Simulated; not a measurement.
# B2YOs3, PBE: a self-consistent calculation at fixed positions

Program: an electronic-structure code (development build), plane waves with its own PAW datasets. The cell is a known structure type with other elements put in, then strained and with its atoms displaced. It was generated, and needn't be a real material.

## Input

Lengths are in Å, energies in eV and positions fractional. Keys for the starting density, mixing and convergence are left out.

```yaml
crystal:
  lattice:
    - [2.718605, 4.709488, -0.01941]
    - [2.713299, -4.706421, 0.002338]
    - [0.030289, 0.007183, -3.130047]
  atoms:
    - { symbol: B, position: [0.351696, 0.675799, 0.950443] }
    - { symbol: B, position: [0.637832, 0.285099, 0.958987] }
    - { symbol: "Y", position: [0.998507, 0.024373, 0.143239] }
    - { symbol: Os, position: [0.475795, 0.999067, 0.505548] }
    - { symbol: Os, position: [0.994729, 0.449215, 0.449109] }
    - { symbol: Os, position: [0.421164, 0.464278, 0.47905] }
kpoints:
  mp_grid: { grid: [4, 4, 6], shift: [0.5, 0.5, 0.0] }
magnetization:
  spin_polarized: false
scf:
  occupations: { method: fermi_dirac, width: 0.1087 }
  lower_state_search: "off"
hamiltonian:
  pseudopotentials: { kind: paw }
  xc: pbe
basis:
  ecutwfc: 420
```

## Result

- Free energy: -38312.7702 eV per cell, -6385.4617 eV per atom (its zero depends on the PAW datasets)
- Energy extrapolated to zero smearing: -38312.7012 eV per cell
- Valence electrons: 65
- k-points at the start of the run: 48
- Spin: not polarised

Electrons near each atom are the smooth valence density's integral over a sphere (radii in Å: B 1.15, Y 1.40, Os 1.40). The spheres may overlap, only waves up to 11 Å⁻¹ are summed, and the values aren't ionic charges.

| Atom | Electrons |
|---|---|
| B 1 | 3.45 |
| B 2 | 3.27 |
| Y 3 | 9.33 |
| Os 4 | 15.47 |
| Os 5 | 15.41 |
| Os 6 | 15.54 |

Long-wave Fourier components of the smooth valence density, as its integral over the cell times exp(-iG·r), in electrons:

| h k l | d, Å | Re | Im |
|---|---|---|---|
| 1 -1 0 | 4.708 | -6.92 | 6.58 |
| 1 0 0 | 4.707 | -5.76 | -7.49 |
| 0 1 0 | 4.703 | -5.28 | -8.09 |
| 0 0 1 | 3.130 | -21.6 | -7.45 |
| 2 -1 0 | 2.719 | 0.82 | -0.66 |
| 1 -2 0 | 2.716 | -3.05 | -5.26 |
| 1 1 0 | 2.716 | -2.93 | 0.89 |
| 1 0 1 | 2.623 | 8.26 | -1.17 |
| 0 1 1 | 2.616 | 7.12 | 3.45 |
| 1 -1 1 | 2.612 | 10.5 | -5.28 |
| 1 -1 -1 | 2.601 | 7.35 | 0.22 |
| 0 1 -1 | 2.595 | 10.3 | 3.58 |
| 1 0 -1 | 2.590 | 8.71 | 10.3 |
| 2 -2 0 | 2.354 | 20.4 | 3.20 |

This state isn't known to be the ground state.
